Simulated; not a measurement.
# Ca8As4, PBE: a self-consistent calculation at fixed positions

Program: an electronic-structure code (development build), plane waves with its own PAW datasets. The cell is a slab in vacuum. It was generated, and needn't be a real material.

## Input

Lengths are in Å, energies in eV and positions fractional. Keys for the starting density, mixing and convergence are left out.

```yaml
crystal:
  lattice:
    - [4.519552, 0.0, 0.0]
    - [2.375609, -7.846464, 0.0]
    - [0.0, 0.0, 22.21766765]
  atoms:
    - { symbol: Ca, position: [0.475906, 0.007018, 0.32271987] }
    - { symbol: Ca, position: [0.439762, 0.161668, 0.51970832] }
    - { symbol: Ca, position: [0.961907, 0.084175, 0.4212806] }
    - { symbol: Ca, position: [0.890158, 0.239993, 0.61212329] }
    - { symbol: Ca, position: [0.295601, 0.394663, 0.39213626] }
    - { symbol: Ca, position: [0.258371, 0.545657, 0.58371381] }
    - { symbol: Ca, position: [0.592857, 0.781085, 0.45566792] }
    - { symbol: Ca, position: [0.567362, 0.921033, 0.64347472] }
    - { symbol: As, position: [0.088943, 0.753546, 0.35428993] }
    - { symbol: As, position: [0.027342, 0.918059, 0.55035481] }
    - { symbol: As, position: [0.840126, 0.422548, 0.48878667] }
    - { symbol: As, position: [0.690553, 0.548405, 0.67728013] }
kpoints:
  mp_grid: { grid: [4, 3, 1], shift: [0.0, 0.0, 0.0] }
magnetization:
  spin_polarized: false
scf:
  occupations: { method: fermi_dirac }
hamiltonian:
  pseudopotentials: { kind: paw }
  xc: pbe
basis:
  ecutwfc: 420
efield:
  axis: 3
  dipole_correction: true
```

## Result

- Free energy: -33964.7941 eV per cell, -2830.3995 eV per atom (its zero depends on the PAW datasets)
- Energy extrapolated to zero smearing: -33964.6593 eV per cell
- Valence electrons: 140
- k-points at the start of the run: 7
- Spin: not polarised

Electrons near each atom are the smooth valence density's integral over a sphere (radii in Å: Ca 1.40, As 1.40). The spheres may overlap, only waves up to 11 Å⁻¹ are summed, and the values aren't ionic charges.

| Atom | Electrons |
|---|---|
| Ca 1 | 8.42 |
| Ca 2 | 8.62 |
| Ca 3 | 8.58 |
| Ca 4 | 8.58 |
| Ca 5 | 8.44 |
| Ca 6 | 8.46 |
| Ca 7 | 8.44 |
| Ca 8 | 8.41 |
| As 9 | 14.00 |
| As 10 | 14.16 |
| As 11 | 14.12 |
| As 12 | 13.90 |

Long-wave Fourier components of the smooth valence density, as its integral over the cell times exp(-iG·r), in electrons:

| h k l | d, Å | Re | Im |
|---|---|---|---|
| 0 0 1 | 22.218 | -107 | 3.01 |
| 0 0 2 | 11.109 | 36.1 | -3.31 |
| 0 1 0 | 7.846 | 2.04 | 7.46 |
| 0 0 3 | 7.406 | 15.0 | 2.02 |
| 0 1 1 | 7.399 | 0.58 | -13.7 |
| 0 1 -1 | 7.399 | -6.29 | 11.6 |
| 0 1 2 | 6.409 | -1.18 | -3.86 |
| 0 1 -2 | 6.409 | 8.26 | -18.9 |
| 0 0 4 | 5.554 | -19.3 | -2.45 |
| 0 1 3 | 5.386 | 0.65 | 27.2 |
| 0 1 -3 | 5.386 | -3.67 | 6.09 |
| 0 1 4 | 4.534 | 0.92 | -30.2 |
| 0 1 -4 | 4.534 | -6.24 | 11.3 |
| 0 0 5 | 4.444 | -4.04 | 5.19 |

This state isn't known to be the ground state.
